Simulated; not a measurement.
# W2Cl12, PBE: a self-consistent calculation at fixed positions

Program: an electronic-structure code (development build), plane waves with its own PAW datasets. The cell matches entry 1537510 of the Crystallography Open Database, at 1.031 times its volume per atom.

## Input

Lengths are in Å, energies in eV and positions fractional. Keys for the starting density, mixing and convergence are left out.

```yaml
crystal:
  lattice:
    - [3.07517271, 1.77544753, 5.61693832]
    - [-3.07517271, 1.77544753, 5.61693832]
    - [0.0, -7.10181032, 11.23387665]
  atoms:
    - { symbol: W, position: [0.0, 0.0, 0.0] }
    - { symbol: W, position: [0.0, 0.0, 0.5] }
    - { symbol: Cl, position: [0.375, 0.08, 0.3925] }
    - { symbol: Cl, position: [0.375, 0.08, 0.8925] }
    - { symbol: Cl, position: [0.785, 0.375, 0.04] }
    - { symbol: Cl, position: [0.785, 0.375, 0.54] }
    - { symbol: Cl, position: [0.08, 0.785, 0.1875] }
    - { symbol: Cl, position: [0.08, 0.785, 0.6875] }
    - { symbol: Cl, position: [0.625, 0.92, 0.1075] }
    - { symbol: Cl, position: [0.625, 0.92, 0.6075] }
    - { symbol: Cl, position: [0.215, 0.625, 0.46] }
    - { symbol: Cl, position: [0.215, 0.625, 0.96] }
    - { symbol: Cl, position: [0.92, 0.215, 0.3125] }
    - { symbol: Cl, position: [0.92, 0.215, 0.8125] }
kpoints:
  mp_grid: { grid: [4, 4, 2], shift: [0.5, 0.5, 0.0] }
magnetization:
  spin_polarized: false
scf:
  occupations: { method: cold, width: 0.0118 }
hamiltonian:
  pseudopotentials: { kind: paw }
  xc: pbe
basis:
  ecutwfc: 420
```

## Result

- Free energy: -33735.2739 eV per cell, -2409.6624 eV per atom (its zero depends on the PAW datasets)
- Energy extrapolated to zero smearing: -33735.2739 eV per cell
- Valence electrons: 112
- k-points at the start of the run: 16
- Spin: not polarised

Electrons near each atom are the smooth valence density's integral over a sphere (radii in Å: W 1.40, Cl 1.28). The spheres may overlap, only waves up to 11 Å⁻¹ are summed, and the values aren't ionic charges.

| Atom | Electrons |
|---|---|
| W 1 | 12.73 |
| W 2 | 12.73 |
| Cl 3 | 6.26 |
| Cl 4 | 6.26 |
| Cl 5 | 6.26 |
| Cl 6 | 6.26 |
| Cl 7 | 6.26 |
| Cl 8 | 6.26 |
| Cl 9 | 6.26 |
| Cl 10 | 6.26 |
| Cl 11 | 6.26 |
| Cl 12 | 6.26 |
| Cl 13 | 6.26 |
| Cl 14 | 6.26 |

Long-wave Fourier components of the smooth valence density, as its integral over the cell times exp(-iG·r), in electrons:

| h k l | d, Å | Re | Im |
|---|---|---|---|
| 1 1 2 | 5.617 | 26.7 | 0.00 |
| 0 1 0 | 5.079 | 29.8 | 0.00 |
| 1 0 0 | 5.079 | 29.8 | 0.00 |
| 0 0 2 | 5.079 | 29.8 | 0.00 |
| 0 1 2 | 4.502 | 24.7 | 0.00 |
| 1 0 2 | 4.502 | 24.7 | 0.00 |
| 1 1 0 | 4.502 | 24.7 | 0.00 |
| 1 1 4 | 3.304 | 12.6 | 0.00 |
| 1 2 2 | 3.304 | 12.6 | 0.00 |
| 2 1 2 | 3.304 | 12.6 | 0.00 |
| 1 -1 0 | 3.075 | -5.40 | 0.00 |
| 0 1 -2 | 3.075 | -5.40 | 0.00 |
| 1 0 -2 | 3.075 | -5.40 | 0.00 |
| 1 2 4 | 2.848 | 8.62 | 0.00 |

This state isn't known to be the ground state.
